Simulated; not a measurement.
# CuAs3Te, r2SCAN: a self-consistent calculation at fixed positions

Program: an electronic-structure code (development build), plane waves with its own PAW datasets. The system is an isolated atom, molecule or cluster in a periodic box.

## Input

Lengths are in Å, energies in eV and positions fractional. Keys for the starting density, mixing and convergence are left out.

```yaml
crystal:
  lattice:
    - [16.683132, 0.0, 0.0]
    - [0.0, 16.683132, 0.0]
    - [0.0, 0.0, 16.683132]
  atoms:
    - { symbol: Cu, position: [0.5, 0.5, 0.5], spin: 1 }
    - { symbol: As, position: [0.595528203, 0.588626926, 0.5] }
    - { symbol: As, position: [0.404471797, 0.411373074, 0.5] }
    - { symbol: Te, position: [0.318387446, 0.318387446, 0.5] }
    - { symbol: As, position: [0.318387446, 0.318387446, 0.622978524] }
kpoints:
  mp_grid: { grid: [1, 1, 1], shift: [0.0, 0.0, 0.0] }
magnetization:
  spin_polarized: true
scf:
  occupations: { method: fermi_dirac, width: 0.079 }
hamiltonian:
  pseudopotentials: { kind: paw }
  xc: r2scan
basis:
  ecutwfc: 500
```

## Result

- Free energy: -28209.7027 eV per cell, -5641.9405 eV per atom (its zero depends on the PAW datasets)
- Energy extrapolated to zero smearing: -28209.7011 eV per cell
- Valence electrons: 80
- k-points at the start of the run: 1
- Spin: collinear
- Total spin moment of the cell: about 2.0 μB

Electrons near each atom are the smooth valence density's integral over a sphere (radii in Å: Cu 1.40, As 1.40, Te 1.40). The spheres may overlap, only waves up to 11 Å⁻¹ are summed, and the values aren't ionic charges. The spin moments are the program's own, from other spheres that don't overlap.

| Atom | Electrons | Spin moment, μB |
|---|---|---|
| Cu 1 | 18.66 | -0.02 |
| As 2 | 13.81 | 0.48 |
| As 3 | 14.51 | -0.12 |
| Te 4 | 14.83 | 0.00 |
| As 5 | 14.39 | 0.17 |

Long-wave Fourier components of the smooth valence density, as its integral over the cell times exp(-iG·r), in electrons:

| h k l | d, Å | Re | Im |
|---|---|---|---|
| 0 0 1 | 16.683 | -74.5 | 10.3 |
| 0 1 0 | 16.683 | -56.6 | -27.5 |
| 1 0 0 | 16.683 | -55.9 | -27.5 |
| 0 1 1 | 11.797 | 63.3 | 19.0 |
| 0 1 -1 | 11.797 | 44.8 | 27.5 |
| 1 0 1 | 11.797 | 62.6 | 18.9 |
| 1 0 -1 | 11.797 | 44.1 | 27.5 |
| 1 1 0 | 11.797 | 11.0 | 22.5 |
| 1 -1 0 | 11.797 | 77.5 | 0.00 |
| 1 1 1 | 9.632 | -21.2 | -25.5 |
| 1 1 -1 | 9.632 | -5.95 | -12.5 |
| 1 -1 1 | 9.632 | -72.2 | 10.0 |
| 1 -1 -1 | 9.632 | -72.2 | -10.0 |
| 0 0 2 | 8.342 | 61.4 | -14.1 |

This state isn't known to be the ground state.
